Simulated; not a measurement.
# CdTe5Rh, PBE: a self-consistent calculation at fixed positions

Program: an electronic-structure code (development build), plane waves with its own PAW datasets. The cell is a crystal's, with a point defect. It was generated, and needn't be a real material.

## Input

Lengths are in Å, energies in eV and positions fractional. Keys for the starting density, mixing and convergence are left out.

```yaml
crystal:
  lattice:
    - [0.10054, 6.285868, 0.10878]
    - [6.198086, 0.10054, 0.057099]
    - [3.092255, 3.084503, -6.018307]
  atoms:
    - { symbol: Cd, position: [0.015898, 0.997028, 0.990542] }
    - { symbol: Te, position: [0.495017, 0.469875, 0.012791] }
    - { symbol: Te, position: [0.695645, 0.240614, 0.522222] }
    - { symbol: Te, position: [0.327256, 0.374984, 0.755641] }
    - { symbol: Te, position: [0.606802, 0.075752, 0.244515] }
    - { symbol: Rh, position: [0.881973, 0.868056, 0.715736] }
    - { symbol: Te, position: [0.116076, 0.635754, 0.252963] }
kpoints:
  mp_grid: { grid: [3, 3, 3], shift: [0.0, 0.5, 0.5] }
magnetization:
  spin_polarized: false
scf:
  occupations: { method: fermi_dirac, width: 0.1331 }
  lower_state_search: "off"
hamiltonian:
  pseudopotentials: { kind: paw }
  xc: pbe
basis:
  ecutwfc: 420
```

## Result

- Free energy: -49552.6766 eV per cell, -7078.9538 eV per atom (its zero depends on the PAW datasets)
- Energy extrapolated to zero smearing: -49552.5273 eV per cell
- Valence electrons: 117
- k-points at the start of the run: 14
- Spin: not polarised

Electrons near each atom are the smooth valence density's integral over a sphere (radii in Å: Cd 1.40, Te 1.40, Rh 1.40). The spheres may overlap, only waves up to 11 Å⁻¹ are summed, and the values aren't ionic charges.

| Atom | Electrons |
|---|---|
| Cd 1 | 18.98 |
| Te 2 | 14.13 |
| Te 3 | 14.10 |
| Te 4 | 14.24 |
| Te 5 | 14.18 |
| Rh 6 | 15.91 |
| Te 7 | 14.14 |

Long-wave Fourier components of the smooth valence density, as its integral over the cell times exp(-iG·r), in electrons:

| h k l | d, Å | Re | Im |
|---|---|---|---|
| 0 0 1 | 6.098 | 15.4 | 2.87 |
| 1 0 0 | 5.664 | 3.83 | 8.00 |
| 0 1 0 | 5.563 | 8.91 | -10.0 |
| 1 0 1 | 5.506 | 5.18 | -10.2 |
| 0 1 1 | 5.484 | 6.25 | 7.37 |
| 1 1 1 | 4.482 | 14.7 | -2.90 |
| 1 -1 0 | 4.342 | 17.6 | -3.81 |
| 1 1 0 | 3.678 | 28.0 | 49.1 |
| 1 -1 -1 | 3.557 | 34.1 | -41.9 |
| 1 1 2 | 3.548 | 48.0 | -38.9 |
| 1 -1 1 | 3.518 | 31.6 | 41.5 |
| 1 0 -1 | 3.468 | 5.67 | -18.4 |
| 0 1 -1 | 3.427 | -0.86 | 6.22 |
| 0 1 2 | 3.371 | 3.00 | -16.5 |

This state isn't known to be the ground state.
